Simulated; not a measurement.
# SrSb2O6, PBE: a self-consistent calculation at fixed positions

Program: an electronic-structure code (development build), plane waves with its own PAW datasets. The cell is a known structure type with other elements put in, at an estimated volume. It was generated, and needn't be a real material.

## Input

Lengths are in Å, energies in eV and positions fractional. Keys for the starting density, mixing and convergence are left out.

```yaml
crystal:
  lattice:
    - [5.266246, 0.0, 0.0]
    - [-2.633123, 4.560707, 0.0]
    - [0.0, 0.0, 5.046773]
  atoms:
    - { symbol: Sr, position: [0.0, 0.0, 0.0] }
    - { symbol: Sb, position: [0.33333, 0.66667, 0.5] }
    - { symbol: Sb, position: [0.66667, 0.33333, 0.5] }
    - { symbol: O, position: [0.373, 0.0, 0.2899] }
    - { symbol: O, position: [0.0, 0.373, 0.2899] }
    - { symbol: O, position: [0.627, 0.627, 0.2899] }
    - { symbol: O, position: [0.0, 0.627, 0.7101] }
    - { symbol: O, position: [0.627, 0.0, 0.7101] }
    - { symbol: O, position: [0.373, 0.373, 0.7101] }
kpoints:
  mp_grid: { grid: [4, 4, 4], shift: [0.0, 0.0, 0.0] }
magnetization:
  spin_polarized: false
scf:
  occupations: { method: fermi_dirac }
  lower_state_search: "off"
hamiltonian:
  pseudopotentials: { kind: paw }
  xc: pbe
basis:
  ecutwfc: 420
```

## Result

- Free energy: -19919.1747 eV per cell, -2213.2416 eV per atom (its zero depends on the PAW datasets)
- Energy extrapolated to zero smearing: -19919.1747 eV per cell
- Valence electrons: 76
- k-points at the start of the run: 13
- Spin: not polarised

Electrons near each atom are the smooth valence density's integral over a sphere (radii in Å: Sr 1.40, Sb 1.40, O 0.95). The spheres may overlap, only waves up to 11 Å⁻¹ are summed, and the values aren't ionic charges.

| Atom | Electrons |
|---|---|
| Sr 1 | 8.13 |
| Sb 2 | 14.13 |
| Sb 3 | 14.13 |
| O 4 | 5.81 |
| O 5 | 5.81 |
| O 6 | 5.81 |
| O 7 | 5.81 |
| O 8 | 5.81 |
| O 9 | 5.81 |

Long-wave Fourier components of the smooth valence density, as its integral over the cell times exp(-iG·r), in electrons:

| h k l | d, Å | Re | Im |
|---|---|---|---|
| 0 0 1 | 5.047 | -24.5 | 0.00 |
| 1 0 0 | 4.561 | -8.71 | 0.00 |
| 1 -1 0 | 4.561 | -8.71 | 0.00 |
| 0 1 0 | 4.561 | -8.71 | 0.00 |
| 1 0 1 | 3.384 | 15.7 | 0.00 |
| 1 0 -1 | 3.384 | 15.7 | 0.00 |
| 1 -1 1 | 3.384 | 15.7 | 0.00 |
| 1 -1 -1 | 3.384 | 15.7 | 0.00 |
| 0 1 1 | 3.384 | 15.7 | 0.00 |
| 0 1 -1 | 3.384 | 15.7 | 0.00 |
| 2 -1 0 | 2.633 | 7.85 | 0.00 |
| 1 1 0 | 2.633 | 7.85 | 0.00 |
| 1 -2 0 | 2.633 | 7.85 | 0.00 |
| 0 0 2 | 2.523 | -1.82 | 0.00 |

This state isn't known to be the ground state.
